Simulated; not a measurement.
# Cu4La2, a composed functional: a self-consistent calculation at fixed positions

Program: an electronic-structure code (development build), plane waves with its own PAW datasets. The cell is a known structure type with other elements put in, at an estimated volume. It was generated, and needn't be a real material.

## Input

Lengths are in Å, energies in eV and positions fractional. Keys for the starting density, mixing and convergence are left out.

```yaml
crystal:
  lattice:
    - [-2.244754, 3.572351, 3.820643]
    - [4.489508, 0.0, 0.0]
    - [2.244754, 3.572351, -3.820643]
  atoms:
    - { symbol: Cu, position: [0.2158, 0.1648, 0.8862] }
    - { symbol: Cu, position: [0.6138, 0.1648, 0.2842] }
    - { symbol: Cu, position: [0.7842, 0.8352, 0.1138] }
    - { symbol: Cu, position: [0.3862, 0.8352, 0.7158] }
    - { symbol: La, position: [0.7877, 0.5377, 0.7123] }
    - { symbol: La, position: [0.2123, 0.4623, 0.2877] }
kpoints:
  mp_grid: { grid: [2, 3, 2], shift: [0, 0, 0] }
magnetization:
  spin_polarized: false
scf:
  occupations: { method: gaussian, width: 0.2414 }
hamiltonian:
  pseudopotentials: { kind: paw }
  xc:
    exchange: hjs_pbesol
    correlation: pbesol
    exx: { coeff: 0.261, omega: 0.212 }
basis:
  ecutwfc: 420
```

## Result

The hybrid ran on the mesh above. Its free energy and density were then corrected to a 4×5×4 mesh, by adding the change that a PBEsol run showed between the two meshes.

- Free energy: -38776.7856 eV per cell, -6462.7976 eV per atom (its zero depends on the PAW datasets)
- Valence electrons: 98
- k-points at the start of the run: 6
- Spin: not polarised

Electrons near each atom are the smooth valence density's integral over a sphere (radii in Å: Cu 1.40, La 1.40). The spheres may overlap, only waves up to 11 Å⁻¹ are summed, and the values aren't ionic charges.

| Atom | Electrons |
|---|---|
| Cu 1 | 18.53 |
| Cu 2 | 18.53 |
| Cu 3 | 18.53 |
| Cu 4 | 18.53 |
| La 5 | 8.19 |
| La 6 | 8.19 |

Long-wave Fourier components of the smooth valence density, as the integral over the cell of the density times exp(-iG·r), in electrons:

| h k l | d, Å | Re | Im |
|---|---|---|---|
| 0 0 1 | 5.219 | 15.2 | 0.00 |
| 1 0 0 | 5.219 | -15.2 | 0.00 |
| 0 1 0 | 3.871 | 21.9 | 0.00 |
| 1 -1 -1 | 3.871 | 21.8 | 0.00 |
| 1 0 -1 | 3.821 | -20.8 | 0.00 |
| 1 0 1 | 3.572 | 40.1 | 0.00 |
| 1 1 0 | 2.695 | -18.2 | 0.00 |
| 1 -1 -2 | 2.695 | 18.2 | 0.00 |
| 0 1 -1 | 2.695 | 18.2 | 0.00 |
| 2 -1 -1 | 2.695 | -18.2 | 0.00 |
| 0 1 2 | 2.625 | 28.4 | 0.00 |
| 1 1 1 | 2.625 | 28.3 | 0.00 |
| 2 -1 0 | 2.625 | 28.4 | 0.00 |
| 1 -1 1 | 2.625 | 28.3 | 0.00 |

This state isn't known to be the ground state.
